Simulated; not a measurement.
# CoS4Hg2Ge, r2SCAN with spin-orbit coupling: a self-consistent calculation at fixed positions

Program: an electronic-structure code (development build), plane waves with its own PAW datasets. The cell is a known structure type with other elements put in, at an estimated volume. It was generated, and needn't be a real material.

## Input

Lengths are in Å, energies in eV and positions fractional. Keys for the starting density, mixing and convergence are left out.

```yaml
crystal:
  lattice:
    - [0.0, 5.615114, 0.0]
    - [5.615114, 0.0, 0.0]
    - [2.807557, 2.807557, -5.55123]
  atoms:
    - { symbol: Co, position: [0.0, 0.0, 0.0] }
    - { symbol: S, position: [0.387, 0.387, 0.736] }
    - { symbol: S, position: [0.613, 0.123, 0.264] }
    - { symbol: S, position: [0.877, 0.877, 0.736] }
    - { symbol: S, position: [0.123, 0.613, 0.264] }
    - { symbol: Hg, position: [0.75, 0.25, 0.5] }
    - { symbol: Hg, position: [0.25, 0.75, 0.5] }
    - { symbol: Ge, position: [0.5, 0.5, 0.0] }
kpoints:
  mp_grid: { grid: [4, 4, 3], shift: [0.0, 0.0, 0.0] }
magnetization:
  noncollinear: true
  spin_orbit: true
scf:
  occupations: { method: fermi_dirac, width: 0.0911 }
hamiltonian:
  pseudopotentials: { kind: paw_fr }
  xc: r2scan
basis:
  ecutwfc: 500
```

## Result

- Free energy: -40656.4196 eV per cell, -5082.0524 eV per atom (its zero depends on the PAW datasets)
- Energy extrapolated to zero smearing: -40656.2960 eV per cell
- Valence electrons: 95
- k-points at the start of the run: 17
- Spin: spinor wavefunctions, with every site's spin moment under 0.01 μB

Electrons near each atom are the smooth valence density's integral over a sphere (radii in Å: Co 1.39, S 1.32, Hg 1.40, Ge 1.40). The spheres may overlap, only waves up to 11 Å⁻¹ are summed, and the values aren't ionic charges.

| Atom | Electrons |
|---|---|
| Co 1 | 16.16 |
| S 2 | 5.49 |
| S 3 | 5.49 |
| S 4 | 5.49 |
| S 5 | 5.49 |
| Hg 6 | 18.89 |
| Hg 7 | 18.89 |
| Ge 8 | 12.78 |

Long-wave Fourier components of the smooth valence density, as its integral over the cell times exp(-iG·r), in electrons:

| h k l | d, Å | Re | Im |
|---|---|---|---|
| 0 0 1 | 5.551 | -8.33 | 0.00 |
| 0 1 0 | 5.011 | 2.86 | 0.00 |
| 0 1 1 | 5.011 | 2.87 | 0.00 |
| 1 0 0 | 5.011 | 2.86 | 0.00 |
| 1 0 1 | 5.011 | 2.87 | 0.00 |
| 1 1 1 | 3.970 | -4.89 | 0.00 |
| 1 -1 0 | 3.970 | -4.89 | 0.00 |
| 1 1 0 | 3.229 | 49.4 | 11.7 |
| 1 1 2 | 3.229 | 49.4 | -11.7 |
| 1 -1 1 | 3.229 | 49.4 | 11.7 |
| 1 -1 -1 | 3.229 | 49.4 | -11.7 |
| 0 1 2 | 3.090 | 3.35 | 0.00 |
| 0 1 -1 | 3.090 | 3.35 | 0.00 |
| 1 0 2 | 3.090 | 3.35 | 0.00 |

A later search on this cell and these settings reached a lower state, so the state above isn't the ground state.
